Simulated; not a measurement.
# O10Pr2BrTa3, PBE: a self-consistent calculation at fixed positions

Program: an electronic-structure code (development build), plane waves with its own PAW datasets. The cell is disordered. It was generated, and needn't be a real material.

## Input

Lengths are in Å, energies in eV and positions fractional. Keys for the starting density, mixing and convergence are left out.

```yaml
crystal:
  lattice:
    - [6.620312, -1.12266, 0.516266]
    - [-0.220692, 5.729888, -1.012141]
    - [-0.769563, -0.196678, 6.281683]
  atoms:
    - { symbol: O, position: [0.86871, 0.795298, 0.366485] }
    - { symbol: O, position: [0.305707, 0.469392, 0.796057] }
    - { symbol: O, position: [0.966923, 0.001007, 0.610403] }
    - { symbol: O, position: [0.884267, 0.102289, 0.863631] }
    - { symbol: Pr, position: [0.257502, 0.115704, 0.35699] }
    - { symbol: Pr, position: [0.061655, 0.517525, 0.110314] }
    - { symbol: O, position: [0.36346, 0.814431, 0.980776] }
    - { symbol: O, position: [0.15482, 0.962921, 0.896382] }
    - { symbol: Br, position: [0.503958, 0.546764, 0.225651] }
    - { symbol: Ta, position: [0.497093, 0.167633, 0.836755] }
    - { symbol: Ta, position: [0.753312, 0.160985, 0.361719] }
    - { symbol: O, position: [0.072827, 0.388757, 0.630115] }
    - { symbol: O, position: [0.304005, 0.568683, 0.550264] }
    - { symbol: O, position: [0.226663, 0.837207, 0.641971] }
    - { symbol: O, position: [0.835579, 0.338399, 0.742986] }
    - { symbol: Ta, position: [0.68876, 0.709164, 0.882042] }
kpoints:
  mp_grid: { grid: [3, 3, 3], shift: [0.0, 0.0, 0.5] }
magnetization:
  spin_polarized: false
scf:
  occupations: { method: fermi_dirac }
  lower_state_search: "off"
hamiltonian:
  pseudopotentials: { kind: paw }
  xc: pbe
basis:
  ecutwfc: 420
```

## Result

- Free energy: -52093.2243 eV per cell, -3255.8265 eV per atom (its zero depends on the PAW datasets)
- Energy extrapolated to zero smearing: -52092.6945 eV per cell
- Valence electrons: 132
- k-points at the start of the run: 14
- Spin: not polarised

Electrons near each atom are the smooth valence density's integral over a sphere (radii in Å: O 0.95, Pr 1.40, Br 1.40, Ta 1.40). The spheres may overlap, only waves up to 11 Å⁻¹ are summed, and the values aren't ionic charges.

| Atom | Electrons |
|---|---|
| O 1 | 5.44 |
| O 2 | 5.46 |
| O 3 | 5.41 |
| O 4 | 5.44 |
| Pr 5 | 10.40 |
| Pr 6 | 10.36 |
| O 7 | 5.47 |
| O 8 | 5.39 |
| Br 9 | 6.12 |
| Ta 10 | 10.75 |
| Ta 11 | 10.73 |
| O 12 | 5.42 |
| O 13 | 5.42 |
| O 14 | 5.40 |
| O 15 | 5.51 |
| Ta 16 | 10.72 |

Long-wave Fourier components of the smooth valence density, as its integral over the cell times exp(-iG·r), in electrons:

| h k l | d, Å | Re | Im |
|---|---|---|---|
| 1 0 0 | 6.554 | 6.61 | -7.11 |
| 0 0 1 | 6.184 | 3.25 | 16.7 |
| 0 1 0 | 5.558 | 4.78 | -5.56 |
| 1 -1 0 | 4.812 | -2.82 | 6.58 |
| 1 0 -1 | 4.700 | -12.2 | 3.99 |
| 0 1 -1 | 4.652 | -6.74 | 7.56 |
| 1 0 1 | 4.319 | -6.07 | 1.40 |
| 1 -1 1 | 4.043 | -6.59 | -4.89 |
| 1 1 0 | 3.832 | 7.51 | 2.13 |
| 0 1 1 | 3.757 | -3.04 | 9.88 |
| 1 -1 -1 | 3.592 | -0.51 | -1.67 |
| 1 1 -1 | 3.586 | -11.5 | -13.6 |
| 2 0 0 | 3.277 | -12.1 | 7.93 |
| 2 -1 0 | 3.153 | -7.36 | 10.6 |

This state isn't known to be the ground state.
